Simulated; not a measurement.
# Ag2AsKO4, a composed functional: a self-consistent calculation at fixed positions

Program: an electronic-structure code (development build), plane waves with its own PAW datasets. The cell is strained, with displaced atoms. It was generated, and needn't be a real material.

## Input

Lengths are in Å, energies in eV and positions fractional. Keys for the starting density, mixing and convergence are left out.

```yaml
crystal:
  lattice:
    - [-3.014135, 3.045555, 3.556375]
    - [3.190551, -2.970155, 3.640583]
    - [2.963957, 2.919976, -3.493521]
  atoms:
    - { symbol: Ag, position: [0.254285, 0.720594, 0.491055] }
    - { symbol: Ag, position: [0.732332, 0.236768, 0.496283] }
    - { symbol: As, position: [0.026181, 0.033665, 0.066349] }
    - { symbol: K, position: [0.453711, 0.493053, 0.005327] }
    - { symbol: O, position: [0.037465, 0.699474, 0.974065] }
    - { symbol: O, position: [0.318593, 0.325538, 0.380744] }
    - { symbol: O, position: [0.714126, 0.038563, 0.040812] }
    - { symbol: O, position: [0.942238, 0.962247, 0.655229] }
kpoints:
  mp_grid: { grid: [4, 4, 4], shift: [0.5, 0.5, 0.0] }
magnetization:
  spin_polarized: false
scf:
  occupations: { method: fermi_dirac, width: 0.0293 }
  lower_state_search: "off"
hamiltonian:
  pseudopotentials: { kind: paw }
  xc: { exchange: r2scan, correlation: pbe }
basis:
  ecutwfc: 500
```

## Result

- Free energy: -23885.5044 eV per cell, -2985.6880 eV per atom (its zero depends on the PAW datasets)
- Energy extrapolated to zero smearing: -23885.5044 eV per cell
- Valence electrons: 86
- k-points at the start of the run: 32
- Spin: not polarised

Electrons near each atom are the smooth valence density's integral over a sphere (radii in Å: Ag 1.40, As 1.40, K 1.40, O 0.95). The spheres may overlap, only waves up to 11 Å⁻¹ are summed, and the values aren't ionic charges.

| Atom | Electrons |
|---|---|
| Ag 1 | 17.86 |
| Ag 2 | 17.95 |
| As 3 | 15.91 |
| K 4 | 7.84 |
| O 5 | 5.66 |
| O 6 | 5.78 |
| O 7 | 5.77 |
| O 8 | 5.58 |

Long-wave Fourier components of the smooth valence density, as its integral over the cell times exp(-iG·r), in electrons:

| h k l | d, Å | Re | Im |
|---|---|---|---|
| 0 1 0 | 4.789 | 9.94 | -2.69 |
| 1 0 0 | 4.640 | 10.2 | -2.90 |
| 1 0 -1 | 4.564 | 14.1 | 0.25 |
| 0 1 -1 | 4.542 | 13.8 | 4.18 |
| 1 -1 0 | 4.318 | -7.01 | 6.07 |
| 0 0 1 | 4.244 | -9.93 | -5.77 |
| 1 1 -1 | 3.595 | -13.0 | -1.43 |
| 1 -1 -1 | 3.074 | 27.6 | 1.29 |
| 1 -1 1 | 2.982 | 30.4 | -3.27 |
| 1 1 0 | 2.812 | 37.6 | 16.8 |
| 0 2 -1 | 2.788 | 36.6 | -5.49 |
| 2 0 -1 | 2.738 | 36.8 | -9.12 |
| 1 1 -2 | 2.679 | 34.1 | 20.8 |
| 1 -2 0 | 2.599 | 4.80 | 9.88 |

This state isn't known to be the ground state.
